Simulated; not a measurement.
# N3AsAl4, PBE: a self-consistent calculation at fixed positions

Program: an electronic-structure code (development build), plane waves with its own PAW datasets. The cell is a crystal's, with a point defect. It was generated, and needn't be a real material.

## Input

Lengths are in Å, energies in eV and positions fractional. Keys for the starting density, mixing and convergence are left out.

```yaml
crystal:
  lattice:
    - [4.938878, 2.985513, 0.040029]
    - [-1.592773, 2.892815, -0.017874]
    - [1.719518, 2.932867, 5.211766]
  atoms:
    - { symbol: "N", position: [0.159248, 0.810097, 0.387983] }
    - { symbol: As, position: [0.596449, 0.287796, 0.36535] }
    - { symbol: "N", position: [0.273425, 0.581787, 0.879974] }
    - { symbol: "N", position: [0.680486, 0.015561, 0.933945] }
    - { symbol: Al, position: [0.286059, 0.092318, 0.015763] }
    - { symbol: Al, position: [0.86271, 0.470584, 0.984894] }
    - { symbol: Al, position: [0.441664, 0.672051, 0.545774] }
    - { symbol: Al, position: [0.94626, 0.219669, 0.461495] }
kpoints:
  mp_grid: { grid: [4, 6, 4], shift: [0.5, 0.5, 0.0] }
magnetization:
  spin_polarized: false
scf:
  occupations: { method: fermi_dirac }
  lower_state_search: "off"
hamiltonian:
  pseudopotentials: { kind: paw }
  xc: pbe
basis:
  ecutwfc: 420
```

## Result

- Free energy: -8155.3601 eV per cell, -1019.4200 eV per atom (its zero depends on the PAW datasets)
- Energy extrapolated to zero smearing: -8155.3594 eV per cell
- Valence electrons: 42
- k-points at the start of the run: 48
- Spin: not polarised

Electrons near each atom are the smooth valence density's integral over a sphere (radii in Å: N 1.02, As 1.40, Al 1.40). The spheres may overlap, only waves up to 11 Å⁻¹ are summed, and the values aren't ionic charges.

| Atom | Electrons |
|---|---|
| N 1 | 4.94 |
| As 2 | 15.30 |
| N 3 | 5.20 |
| N 4 | 4.78 |
| Al 5 | 3.47 |
| Al 6 | 2.87 |
| Al 7 | 4.32 |
| Al 8 | 2.71 |

Long-wave Fourier components of the smooth valence density, as its integral over the cell times exp(-iG·r), in electrons:

| h k l | d, Å | Re | Im |
|---|---|---|---|
| 0 0 1 | 5.200 | -4.61 | -7.71 |
| 1 0 1 | 5.074 | 8.05 | 2.73 |
| 1 0 0 | 5.012 | -10.2 | 3.00 |
| 0 1 0 | 3.155 | -1.00 | -5.88 |
| 0 1 1 | 3.135 | -5.24 | 4.84 |
| 1 0 2 | 2.990 | -1.61 | -6.87 |
| 1 0 -1 | 2.952 | -0.97 | -5.21 |
| 1 1 1 | 2.915 | -5.97 | -6.72 |
| 2 0 1 | 2.883 | -15.5 | 2.22 |
| 1 -1 0 | 2.815 | -8.49 | -5.67 |
| 0 0 2 | 2.600 | 2.49 | 17.5 |
| 1 1 0 | 2.546 | 10.7 | 11.2 |
| 1 1 2 | 2.540 | -11.9 | 11.7 |
| 2 0 2 | 2.537 | 10.0 | -2.83 |

This state isn't known to be the ground state.
